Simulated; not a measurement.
# AgMgAs, a composed functional: a self-consistent calculation at fixed positions

Program: an electronic-structure code (development build), plane waves with its own PAW datasets. The cell is strained, with displaced atoms. It was generated, and needn't be a real material.

## Input

Lengths are in Å, energies in eV and positions fractional. Keys for the starting density, mixing and convergence are left out.

```yaml
crystal:
  lattice:
    - [0.003502, 3.137181, 3.140225]
    - [3.125407, 0.004676, 3.139051]
    - [3.128499, 3.139098, 0.001585]
  atoms:
    - { symbol: Ag, position: [0.247879, 0.217238, 0.291952] }
    - { symbol: Mg, position: [0.00142, 0.956035, 0.031026] }
    - { symbol: As, position: [0.482188, 0.52492, 0.45034] }
kpoints:
  mp_grid: { grid: [5, 5, 5], shift: [0.0, 0.5, 0.5] }
magnetization:
  spin_polarized: false
scf:
  occupations: { method: fermi_dirac, width: 0.0114 }
  lower_state_search: "off"
hamiltonian:
  pseudopotentials: { kind: paw }
  xc: { exchange: rpw86, correlation: lyp }
basis:
  ecutwfc: 420
```

## Result

- Free energy: -14456.9718 eV per cell, -4818.9906 eV per atom (its zero depends on the PAW datasets)
- Energy extrapolated to zero smearing: -14456.9717 eV per cell
- Valence electrons: 44
- k-points at the start of the run: 63
- Spin: not polarised

Electrons near each atom are the smooth valence density's integral over a sphere (radii in Å: Ag 1.40, Mg 1.40, As 1.40). The spheres may overlap, only waves up to 11 Å⁻¹ are summed, and the values aren't ionic charges.

| Atom | Electrons |
|---|---|
| Ag 1 | 18.30 |
| Mg 2 | 8.94 |
| As 3 | 14.14 |

Long-wave Fourier components of the smooth valence density, as the integral over the cell of the density times exp(-iG·r), in electrons:

| h k l | d, Å | Re | Im |
|---|---|---|---|
| 1 1 1 | 3.622 | -2.67 | 11.8 |
| 0 0 1 | 3.619 | -6.94 | -18.7 |
| 1 0 0 | 3.616 | -3.41 | -15.5 |
| 0 1 0 | 3.615 | -0.93 | -10.0 |
| 1 1 0 | 3.139 | 4.62 | -1.39 |
| 1 0 1 | 3.136 | 3.91 | 6.03 |
| 0 1 1 | 3.125 | 4.45 | 2.95 |
| 2 1 1 | 2.219 | 22.9 | 2.98 |
| 0 1 -1 | 2.217 | 20.9 | 3.57 |
| 1 1 2 | 2.216 | 21.7 | 0.64 |
| 1 2 1 | 2.215 | 22.9 | 4.49 |
| 1 0 -1 | 2.215 | 22.8 | 2.18 |
| 1 -1 0 | 2.211 | 22.7 | -1.47 |
| 2 2 1 | 1.893 | 0.01 | -7.19 |

This state isn't known to be the ground state.
